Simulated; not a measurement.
# Rh3BLu, r2SCAN with spin-orbit coupling: a self-consistent calculation at fixed positions

Program: an electronic-structure code (development build), plane waves with its own PAW datasets. The cell matches entry 1511230 of the Crystallography Open Database, at 1.031 times its volume per atom.

## Input

Lengths are in Å, energies in eV and positions fractional. Keys for the starting density, mixing and convergence are left out.

```yaml
crystal:
  lattice:
    - [4.179221, 0.0, 0.0]
    - [0.0, 4.179221, 0.0]
    - [0.0, 0.0, 4.179221]
  atoms:
    - { symbol: Rh, position: [0.0, 0.5, 0.5] }
    - { symbol: Rh, position: [0.5, 0.0, 0.5] }
    - { symbol: Rh, position: [0.5, 0.5, 0.0] }
    - { symbol: B, position: [0.5, 0.5, 0.5] }
    - { symbol: Lu, position: [0.0, 0.0, 0.0] }
kpoints:
  mp_grid: { grid: [4, 4, 4], shift: [0.5, 0.5, 0.5] }
magnetization:
  noncollinear: true
  spin_orbit: true
scf:
  occupations: { method: gaussian, width: 0.1395 }
hamiltonian:
  pseudopotentials: { kind: paw_fr }
  xc: r2scan
basis:
  ecutwfc: 500
```

## Result

- Free energy: -34104.9141 eV per cell, -6820.9828 eV per atom (its zero depends on the PAW datasets)
- Energy extrapolated to zero smearing: -34104.8972 eV per cell
- Valence electrons: 79
- k-points at the start of the run: 4
- Spin: spinor wavefunctions, with every site's spin moment under 0.01 μB

Electrons near each atom are the smooth valence density's integral over a sphere (radii in Å: Rh 1.40, B 1.15, Lu 1.40). The spheres may overlap, only waves up to 11 Å⁻¹ are summed, and the values aren't ionic charges.

| Atom | Electrons |
|---|---|
| Rh 1 | 16.49 |
| Rh 2 | 16.49 |
| Rh 3 | 16.49 |
| B 4 | 3.45 |
| Lu 5 | 22.93 |

Long-wave Fourier components of the smooth valence density, as its integral over the cell times exp(-iG·r), in electrons:

| h k l | d, Å | Re | Im |
|---|---|---|---|
| 0 0 1 | 4.179 | 4.88 | 0.00 |
| 0 1 0 | 4.179 | 4.88 | 0.00 |
| 1 0 0 | 4.179 | 4.88 | 0.00 |
| 0 1 1 | 2.955 | 7.72 | 0.00 |
| 0 1 -1 | 2.955 | 7.72 | 0.00 |
| 1 0 1 | 2.955 | 7.72 | 0.00 |
| 1 0 -1 | 2.955 | 7.72 | 0.00 |
| 1 1 0 | 2.955 | 7.72 | 0.00 |
| 1 -1 0 | 2.955 | 7.72 | 0.00 |
| 1 1 1 | 2.413 | 39.7 | 0.00 |
| 1 1 -1 | 2.413 | 39.7 | 0.00 |
| 1 -1 1 | 2.413 | 39.7 | 0.00 |
| 1 -1 -1 | 2.413 | 39.7 | 0.00 |
| 0 0 2 | 2.090 | 35.0 | 0.00 |

This state isn't known to be the ground state.
